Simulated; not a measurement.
# TeSbHGa, PBE: a self-consistent calculation at fixed positions

Program: an electronic-structure code (development build), plane waves with its own PAW datasets. The cell is a known structure type with other elements put in, at an estimated volume. It was generated, and needn't be a real material.

## Input

Lengths are in Å, energies in eV and positions fractional. Keys for the starting density, mixing and convergence are left out.

```yaml
crystal:
  lattice:
    - [4.499961, 0.0, 0.0]
    - [-2.24998, 3.897085, 0.0]
    - [0.0, 0.0, 5.210956]
  atoms:
    - { symbol: Te, position: [0.0, 0.0, 0.0] }
    - { symbol: Sb, position: [0.3333, 0.6667, 0.4521] }
    - { symbol: H, position: [0.6667, 0.3333, 0.9366] }
    - { symbol: Ga, position: [0.6667, 0.3333, 0.6006] }
kpoints:
  mp_grid: { grid: [5, 5, 4], shift: [0.0, 0.0, 0.5] }
magnetization:
  spin_polarized: false
scf:
  occupations: { method: methfessel_paxton, width: 0.0131 }
  lower_state_search: "off"
hamiltonian:
  pseudopotentials: { kind: paw }
  xc: pbe
basis:
  ecutwfc: 420
```

## Result

- Free energy: -17261.9645 eV per cell, -4315.4911 eV per atom (its zero depends on the PAW datasets)
- Energy extrapolated to zero smearing: -17261.9645 eV per cell
- Valence electrons: 45
- k-points at the start of the run: 30
- Spin: not polarised

Electrons near each atom are the smooth valence density's integral over a sphere (radii in Å: Te 1.40, Sb 1.40, H 0.66, Ga 1.40). The spheres may overlap, only waves up to 11 Å⁻¹ are summed, and the values aren't ionic charges.

| Atom | Electrons |
|---|---|
| Te 1 | 13.88 |
| Sb 2 | 13.01 |
| H 3 | 0.59 |
| Ga 4 | 12.02 |

Long-wave Fourier components of the smooth valence density, as its integral over the cell times exp(-iG·r), in electrons:

| h k l | d, Å | Re | Im |
|---|---|---|---|
| 0 0 1 | 5.211 | -6.85 | 3.33 |
| 1 0 0 | 3.897 | 0.51 | 0.34 |
| 0 1 0 | 3.897 | 0.51 | -0.34 |
| 1 -1 0 | 3.897 | 0.50 | -0.34 |
| 1 0 1 | 3.121 | 10.1 | 0.11 |
| 1 0 -1 | 3.121 | 24.7 | 3.13 |
| 0 1 1 | 3.121 | 24.7 | -3.13 |
| 0 1 -1 | 3.121 | 10.1 | -0.11 |
| 1 -1 1 | 3.121 | 24.7 | -3.13 |
| 1 -1 -1 | 3.121 | 10.1 | -0.10 |
| 0 0 2 | 2.606 | 17.5 | -3.12 |
| 1 1 0 | 2.250 | 21.6 | 0.00 |
| 2 -1 0 | 2.250 | 21.6 | 0.00 |
| 1 -2 0 | 2.250 | 21.6 | 0.00 |

This state isn't known to be the ground state.
